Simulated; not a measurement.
# O3Si2K2, a composed functional: a self-consistent calculation at fixed positions

Program: an electronic-structure code (development build), plane waves with its own PAW datasets. The cell is a known structure type with other elements put in, at an estimated volume, with no exact symmetry. It was generated, and needn't be a real material.

## Input

Lengths are in Å, energies in eV and positions fractional. Keys for the starting density, mixing and convergence are left out.

```yaml
crystal:
  lattice:
    - [2.89048779, 1.72979396, 4.72408331]
    - [-2.96181184, 1.73124562, 4.76836899]
    - [-0.03440528, -3.34417716, 4.70383524]
  atoms:
    - { symbol: O, position: [0.999742, 0.994442, 0.509778] }
    - { symbol: O, position: [0.497718, 0.992933, 0.004119] }
    - { symbol: O, position: [0.98847, 0.499802, 0.999189] }
    - { symbol: Si, position: [0.236645, 0.246404, 0.237573] }
    - { symbol: Si, position: [0.750753, 0.764603, 0.750321] }
    - { symbol: K, position: [0.017064, 0.001201, 0.996505] }
    - { symbol: K, position: [0.488082, 0.495427, 0.513502] }
kpoints:
  mp_grid: { grid: [4, 4, 4], shift: [0.0, 0.0, 0.5] }
magnetization:
  spin_polarized: false
scf:
  occupations: { method: gaussian, width: 0.0839 }
  lower_state_search: "off"
hamiltonian:
  pseudopotentials: { kind: paw }
  xc: { exchange: r2scan, correlation: pbesol }
basis:
  ecutwfc: 500
```

## Result

- Free energy: -6086.2029 eV per cell, -869.4576 eV per atom (its zero depends on the PAW datasets)
- Energy extrapolated to zero smearing: -6086.2029 eV per cell
- Valence electrons: 44
- k-points at the start of the run: 32
- Spin: not polarised

Electrons near each atom are the smooth valence density's integral over a sphere (radii in Å: O 0.95, Si 1.40, K 1.40). The spheres may overlap, only waves up to 11 Å⁻¹ are summed, and the values aren't ionic charges.

| Atom | Electrons |
|---|---|
| O 1 | 5.65 |
| O 2 | 5.65 |
| O 3 | 5.66 |
| Si 4 | 3.13 |
| Si 5 | 3.21 |
| K 6 | 7.85 |
| K 7 | 7.84 |

Long-wave Fourier components of the smooth valence density, as its integral over the cell times exp(-iG·r), in electrons:

| h k l | d, Å | Re | Im |
|---|---|---|---|
| 0 1 0 | 4.807 | 5.73 | 0.19 |
| 1 0 0 | 4.766 | 5.60 | -0.90 |
| 0 0 1 | 4.753 | 5.64 | 0.95 |
| 1 1 1 | 4.731 | -17.0 | -1.25 |
| 1 1 0 | 4.160 | 3.75 | -0.60 |
| 0 1 1 | 4.134 | 3.80 | -0.07 |
| 1 0 1 | 4.085 | 3.80 | -0.10 |
| 1 2 1 | 2.937 | 6.93 | -0.28 |
| 0 1 -1 | 2.929 | 7.17 | 0.15 |
| 1 0 -1 | 2.928 | 7.10 | -0.03 |
| 1 -1 0 | 2.926 | 7.17 | -0.45 |
| 2 1 1 | 2.901 | 6.74 | -0.74 |
| 1 1 2 | 2.885 | 6.72 | -1.32 |
| 1 2 0 | 2.515 | 4.21 | -0.90 |

This state isn't known to be the ground state.
